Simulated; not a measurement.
# GdRu3B2, r2SCAN: a self-consistent calculation at fixed positions

Program: an electronic-structure code (development build), plane waves with its own PAW datasets. The cell is a known structure type with other elements put in, at an estimated volume. It was generated, and needn't be a real material.

## Input

Lengths are in Å, energies in eV and positions fractional. Keys for the starting density, mixing and convergence are left out.

```yaml
crystal:
  lattice:
    - [5.54587427, 0.0, 0.0]
    - [-2.77293664, 4.80287298, 0.0]
    - [0.0, 0.0, 2.99777017]
  atoms:
    - { symbol: Gd, position: [0.0, 0.0, 0.0] }
    - { symbol: Ru, position: [0.5, 0.0, 0.5] }
    - { symbol: Ru, position: [0.5, 0.5, 0.5] }
    - { symbol: Ru, position: [0.0, 0.5, 0.5] }
    - { symbol: B, position: [0.3333, 0.6667, 0.0] }
    - { symbol: B, position: [0.6666, 0.3333, 0.0] }
kpoints:
  mp_grid: { grid: [4, 4, 6], shift: [0.0, 0.0, 0.0] }
magnetization:
  spin_polarized: false
scf:
  occupations: { method: fermi_dirac }
  lower_state_search: standard
hamiltonian:
  pseudopotentials: { kind: paw }
  xc: r2scan
basis:
  ecutwfc: 500
```

## Result

- Free energy: -27326.2518 eV per cell, -4554.3753 eV per atom (its zero depends on the PAW datasets)
- Energy extrapolated to zero smearing: -27326.1341 eV per cell
- Valence electrons: 72
- k-points at the start of the run: 52 (the crystal's symmetry wasn't imposed)
- Spin: not polarised

Electrons near each atom are the smooth valence density's integral over a sphere (radii in Å: Gd 1.40, Ru 1.40, B 1.15). The spheres may overlap, only waves up to 11 Å⁻¹ are summed, and the values aren't ionic charges.

| Atom | Electrons |
|---|---|
| Gd 1 | 15.93 |
| Ru 2 | 15.50 |
| Ru 3 | 15.50 |
| Ru 4 | 15.50 |
| B 5 | 3.15 |
| B 6 | 3.15 |

Long-wave Fourier components of the smooth valence density, as its integral over the cell times exp(-iG·r), in electrons:

| h k l | d, Å | Re | Im |
|---|---|---|---|
| 0 1 0 | 4.803 | -1.06 | 0.00 |
| 1 0 0 | 4.803 | -1.06 | 0.00 |
| 1 -1 0 | 4.803 | -1.06 | 0.00 |
| 0 0 1 | 2.998 | -15.7 | 0.00 |
| 1 1 0 | 2.773 | 3.05 | 0.00 |
| 1 -2 0 | 2.773 | 3.05 | 0.00 |
| 2 -1 0 | 2.773 | 3.05 | 0.00 |
| 0 1 1 | 2.543 | 16.1 | 0.00 |
| 0 1 -1 | 2.543 | 16.1 | 0.00 |
| 1 0 1 | 2.543 | 16.1 | 0.00 |
| 1 0 -1 | 2.543 | 16.1 | 0.00 |
| 1 -1 1 | 2.543 | 16.1 | 0.00 |
| 1 -1 -1 | 2.543 | 16.1 | 0.00 |
| 0 2 0 | 2.401 | 30.1 | 0.00 |

This state isn't known to be the ground state.
